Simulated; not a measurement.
# AgSb2F12, PBE: a self-consistent calculation at fixed positions

Program: an electronic-structure code (development build), plane waves with its own PAW datasets. The cell is a slab in vacuum. It was generated, and needn't be a real material.

## Input

Lengths are in Å, energies in eV and positions fractional. Keys for the starting density, mixing and convergence are left out.

```yaml
crystal:
  lattice:
    - [5.430317, 0.0, 0.0]
    - [2.098796, -4.793705, 0.0]
    - [0.0, 0.0, 17.983297]
  atoms:
    - { symbol: Ag, position: [0.876482, 0.368549, 0.404299] }
    - { symbol: Sb, position: [0.276269, 0.645114, 0.266249] }
    - { symbol: Sb, position: [0.007002, 0.247461, 0.051565] }
    - { symbol: F, position: [0.491558, 0.263604, 0.263637] }
    - { symbol: F, position: [0.826199, 0.628474, 0.057426] }
    - { symbol: F, position: [0.578353, 0.604312, 0.333253] }
    - { symbol: F, position: [0.237059, 0.029112, 0.464311] }
    - { symbol: F, position: [0.994094, 0.592016, 0.22646] }
    - { symbol: F, position: [0.295464, 0.302336, 0.094442] }
    - { symbol: F, position: [0.411038, 0.719061, 0.187375] }
    - { symbol: F, position: [0.87586, 0.136167, 0.125768] }
    - { symbol: F, position: [0.155803, 0.557928, 0.362407] }
    - { symbol: F, position: [0.66799, 0.137646, 0.431991] }
    - { symbol: F, position: [0.109783, 0.980532, 0.295567] }
    - { symbol: F, position: [0.219383, 0.858993, 0.022892] }
kpoints:
  mp_grid: { grid: [4, 4, 1], shift: [0.0, 0.0, 0.0] }
magnetization:
  spin_polarized: false
scf:
  occupations: { method: fermi_dirac }
  lower_state_search: "off"
hamiltonian:
  pseudopotentials: { kind: paw }
  xc: pbe
basis:
  ecutwfc: 420
```

## Result

- Free energy: -30249.8421 eV per cell, -2016.6561 eV per atom (its zero depends on the PAW datasets)
- Energy extrapolated to zero smearing: -30249.7315 eV per cell
- Valence electrons: 133
- k-points at the start of the run: 10
- Spin: not polarised

Electrons near each atom are the smooth valence density's integral over a sphere (radii in Å: Ag 1.40, Sb 1.40, F 0.96). The spheres may overlap, only waves up to 11 Å⁻¹ are summed, and the values aren't ionic charges.

| Atom | Electrons |
|---|---|
| Ag 1 | 17.77 |
| Sb 2 | 15.41 |
| Sb 3 | 14.31 |
| F 4 | 6.75 |
| F 5 | 6.72 |
| F 6 | 6.75 |
| F 7 | 6.45 |
| F 8 | 6.79 |
| F 9 | 6.72 |
| F 10 | 6.86 |
| F 11 | 6.82 |
| F 12 | 6.72 |
| F 13 | 6.52 |
| F 14 | 6.87 |
| F 15 | 6.65 |

Long-wave Fourier components of the smooth valence density, as the integral over the cell of the density times exp(-iG·r), in electrons:

| h k l | d, Å | Re | Im |
|---|---|---|---|
| 0 0 1 | 17.983 | 0.93 | -84.8 |
| 0 0 2 | 8.992 | 0.39 | 10.2 |
| 0 0 3 | 5.994 | 20.4 | -29.0 |
| 1 0 0 | 4.974 | 22.6 | -13.9 |
| 1 0 1 | 4.794 | -3.57 | -15.9 |
| 1 0 -1 | 4.794 | 20.2 | -0.41 |
| 0 1 0 | 4.794 | -16.9 | -10.8 |
| 0 1 1 | 4.632 | 4.80 | 22.7 |
| 0 1 -1 | 4.632 | 3.34 | -14.4 |
| 0 0 4 | 4.496 | 4.83 | -13.1 |
| 1 1 0 | 4.459 | 17.5 | -20.8 |
| 1 0 2 | 4.353 | 11.3 | 11.0 |
| 1 0 -2 | 4.353 | 23.6 | 14.7 |
| 1 1 1 | 4.328 | -7.45 | -17.3 |

This state isn't known to be the ground state.
